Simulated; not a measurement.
# HfSn, LDA: a self-consistent calculation at fixed positions

Program: an electronic-structure code (development build), plane waves with its own PAW datasets. The cell is a crystal's, with a point defect. It was generated, and needn't be a real material.

## Input

Lengths are in Å, energies in eV and positions fractional. Keys for the starting density, mixing and convergence are left out.

```yaml
crystal:
  lattice:
    - [-0.067983, 3.145347, 2.926551]
    - [2.932844, -0.012992, 2.87156]
    - [2.967181, 3.124692, -0.047328]
  atoms:
    - { symbol: Hf, position: [0.268983, 0.273195, 0.239714] }
    - { symbol: Sn, position: [0.993981, 0.062019, 0.042159] }
kpoints:
  mp_grid: { grid: [5, 5, 5], shift: [0.5, 0.0, 0.5] }
magnetization:
  spin_polarized: false
scf:
  occupations: { method: methfessel_paxton, width: 0.109 }
  lower_state_search: "off"
hamiltonian:
  pseudopotentials: { kind: paw }
  xc: lda
basis:
  ecutwfc: 420
```

## Result

- Free energy: -21353.6821 eV per cell, -10676.8411 eV per atom (its zero depends on the PAW datasets)
- Energy extrapolated to zero smearing: -21353.6821 eV per cell
- Valence electrons: 40
- k-points at the start of the run: 63
- Spin: not polarised

Electrons near each atom are the smooth valence density's integral over a sphere (radii in Å: Hf 1.40, Sn 1.40). The spheres may overlap, only waves up to 11 Å⁻¹ are summed, and the values aren't ionic charges.

| Atom | Electrons |
|---|---|
| Hf 1 | 24.21 |
| Sn 2 | 12.92 |

Long-wave Fourier components of the smooth valence density, as its integral over the cell times exp(-iG·r), in electrons:

| h k l | d, Å | Re | Im |
|---|---|---|---|
| 1 0 0 | 3.535 | 7.10 | -18.6 |
| 0 0 1 | 3.504 | 10.2 | -21.4 |
| 0 1 0 | 3.445 | 5.79 | -22.1 |
| 1 1 1 | 3.426 | 11.1 | 13.0 |
| 1 0 1 | 3.141 | -9.56 | -0.96 |
| 0 1 1 | 2.982 | -10.8 | -3.56 |
| 1 1 0 | 2.921 | -8.98 | 1.71 |
| 1 -1 0 | 2.175 | 18.6 | 2.74 |
| 1 1 2 | 2.151 | 16.7 | -6.18 |
| 2 1 1 | 2.142 | 17.1 | -7.19 |
| 0 1 -1 | 2.137 | 18.6 | -3.46 |
| 1 0 -1 | 2.124 | 18.2 | -0.72 |
| 1 2 1 | 2.052 | 14.6 | -8.76 |
| 2 0 1 | 1.885 | 6.48 | 10.2 |

This state isn't known to be the ground state.
